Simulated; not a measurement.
# I2Er2O2, a composed functional: a self-consistent calculation at fixed positions

Program: an electronic-structure code (development build), plane waves with its own PAW datasets. The cell is a known structure type with other elements put in, at an estimated volume. It was generated, and needn't be a real material.

## Input

Lengths are in Å, energies in eV and positions fractional. Keys for the starting density, mixing and convergence are left out.

```yaml
crystal:
  lattice:
    - [4.000277, 0.0, 0.0]
    - [0.0, 4.000277, 0.0]
    - [0.0, 0.0, 9.179395]
  atoms:
    - { symbol: I, position: [0.25, 0.25, 0.649] }
    - { symbol: I, position: [0.75, 0.75, 0.351] }
    - { symbol: Er, position: [0.25, 0.25, 0.206], spin: 3.0 }
    - { symbol: Er, position: [0.75, 0.75, 0.794], spin: -3.0 }
    - { symbol: O, position: [0.75, 0.25, 0.0] }
    - { symbol: O, position: [0.25, 0.75, 0.0] }
kpoints:
  mp_grid: { grid: [3, 3, 1], shift: [0, 0, 0] }
magnetization:
  spin_polarized: true
scf:
  occupations: { method: fermi_dirac, width: 0.0563 }
hamiltonian:
  pseudopotentials: { kind: paw }
  xc:
    exchange: pbe
    correlation: pbe
    exx: { coeff: 0.363, omega: 0.294 }
basis:
  ecutwfc: 420
```

## Result

The hybrid ran on the mesh above. Its free energy and density were then corrected to a 5×5×2 mesh, by adding the change that a PBE run showed between the two meshes.

- Free energy: -40351.5438 eV per cell, -6725.2573 eV per atom (its zero depends on the PAW datasets)
- Valence electrons: 90
- Spin: collinear
- Total spin moment of the cell: about -0.3 μB

Electrons near each atom are the smooth valence density's integral over a sphere (radii in Å: I 1.40, Er 1.40, O 0.95). The spheres may overlap, only waves up to 11 Å⁻¹ are summed, and the values aren't ionic charges. The spin moments are the program's own, from other spheres that don't overlap.

| Atom | Electrons | Spin moment, μB |
|---|---|---|
| I 1 | 15.22 | 0.01 |
| I 2 | 15.22 | 0.00 |
| Er 3 | 19.50 | 3.04 |
| Er 4 | 19.49 | -2.99 |
| O 5 | 5.45 | -0.20 |
| O 6 | 5.45 | -0.20 |

Long-wave Fourier components of the smooth valence density, as the integral over the cell of the density times exp(-iG·r), in electrons:

| h k l | d, Å | Re | Im |
|---|---|---|---|
| 0 0 1 | 9.179 | 4.49 | 0.00 |
| 0 0 2 | 4.590 | -26.5 | 0.00 |
| 0 1 1 | 3.667 | -11.7 | 0.00 |
| 0 1 -1 | 3.667 | 11.7 | 0.00 |
| 1 0 1 | 3.667 | -11.7 | 0.00 |
| 1 0 -1 | 3.667 | 11.7 | 0.00 |
| 0 0 3 | 3.060 | 7.45 | 0.00 |
| 0 1 2 | 3.016 | -34.5 | 0.00 |
| 0 1 -2 | 3.016 | 34.4 | 0.00 |
| 1 0 2 | 3.016 | -34.5 | 0.00 |
| 1 0 -2 | 3.016 | 34.5 | 0.00 |
| 1 1 0 | 2.829 | -38.0 | 0.00 |
| 1 -1 0 | 2.829 | 38.0 | 0.00 |
| 1 1 1 | 2.703 | 11.9 | 0.00 |

This state isn't known to be the ground state. The atoms' spin moments are those before the correction to the finer mesh. A hybrid can settle in a wrong state on a partly filled d or f shell, so these values are doubtful.
